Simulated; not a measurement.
# Cu2Ti4S8, a composed functional: a self-consistent calculation at fixed positions

Program: an electronic-structure code (development build), plane waves with its own PAW datasets. The cell is a slab in vacuum. It was generated, and needn't be a real material.

## Input

Lengths are in Å, energies in eV and positions fractional. Keys for the starting density, mixing and convergence are left out.

```yaml
crystal:
  lattice:
    - [7.029796, 0.0, 0.0]
    - [-3.579224, 6.240098, 0.0]
    - [0.0, 0.0, 22.10788601]
  atoms:
    - { symbol: Cu, position: [0.314948, 0.197473, 0.42138795] }
    - { symbol: Cu, position: [0.315842, 0.193657, 0.61552181] }
    - { symbol: Ti, position: [0.316884, 0.689044, 0.5169943] }
    - { symbol: Ti, position: [0.79682, 0.158322, 0.51575983] }
    - { symbol: Ti, position: [0.812856, 0.692864, 0.51719935] }
    - { symbol: Ti, position: [0.971165, 0.507924, 0.38447819] }
    - { symbol: S, position: [0.674789, 0.364303, 0.45777782] }
    - { symbol: S, position: [0.476261, 0.531068, 0.5754817] }
    - { symbol: S, position: [0.130572, 0.366704, 0.45229866] }
    - { symbol: S, position: [0.657857, 0.849848, 0.45605177] }
    - { symbol: S, position: [0.144436, 0.835135, 0.46052914] }
    - { symbol: S, position: [0.978561, 0.021081, 0.57319779] }
    - { symbol: S, position: [0.977578, 0.509731, 0.58295616] }
    - { symbol: S, position: [0.49871, 0.013858, 0.57599537] }
kpoints:
  mp_grid: { grid: [3, 3, 1], shift: [0.5, 0.5, 0.0] }
magnetization:
  spin_polarized: false
scf:
  occupations: { method: fermi_dirac }
  lower_state_search: "off"
hamiltonian:
  pseudopotentials: { kind: paw }
  xc:
    exchange: { pbe: { weight: 1.0, kappa: 0.796, mu: 0.1063 } }
    correlation: pbe
efield:
  axis: 3
  dipole_correction: true
basis:
  ecutwfc: 420
```

## Result

- Free energy: -30045.4119 eV per cell, -2146.1008 eV per atom (its zero depends on the PAW datasets)
- Energy extrapolated to zero smearing: -30045.2222 eV per cell
- Valence electrons: 134
- k-points at the start of the run: 5
- Spin: not polarised

Electrons near each atom are the smooth valence density's integral over a sphere (radii in Å: Cu 1.40, Ti 1.40, S 1.32). The spheres may overlap, only waves up to 11 Å⁻¹ are summed, and the values aren't ionic charges.

| Atom | Electrons |
|---|---|
| Cu 1 | 18.41 |
| Cu 2 | 18.43 |
| Ti 3 | 11.12 |
| Ti 4 | 11.21 |
| Ti 5 | 11.11 |
| Ti 6 | 10.71 |
| S 7 | 5.43 |
| S 8 | 5.34 |
| S 9 | 5.43 |
| S 10 | 5.42 |
| S 11 | 5.42 |
| S 12 | 5.37 |
| S 13 | 5.19 |
| S 14 | 5.36 |

Long-wave Fourier components of the smooth valence density, as its integral over the cell times exp(-iG·r), in electrons:

| h k l | d, Å | Re | Im |
|---|---|---|---|
| 0 0 1 | 22.108 | -119 | 4.18 |
| 0 0 2 | 11.054 | 79.7 | -5.71 |
| 0 0 3 | 7.369 | -33.1 | 3.44 |
| 0 1 0 | 6.240 | -1.39 | -21.0 |
| 1 -1 0 | 6.152 | 7.64 | -16.2 |
| 1 0 0 | 6.098 | 0.15 | -18.7 |
| 0 1 1 | 6.005 | 2.83 | 23.0 |
| 0 1 -1 | 6.005 | -1.30 | 7.14 |
| 1 -1 1 | 5.927 | -5.84 | 19.3 |
| 1 -1 -1 | 5.927 | -5.56 | 3.48 |
| 1 0 1 | 5.878 | 3.08 | 5.53 |
| 1 0 -1 | 5.878 | -3.17 | 21.3 |
| 0 0 4 | 5.527 | -3.89 | 1.36 |
| 0 1 2 | 5.434 | -0.03 | -11.1 |

This state isn't known to be the ground state.
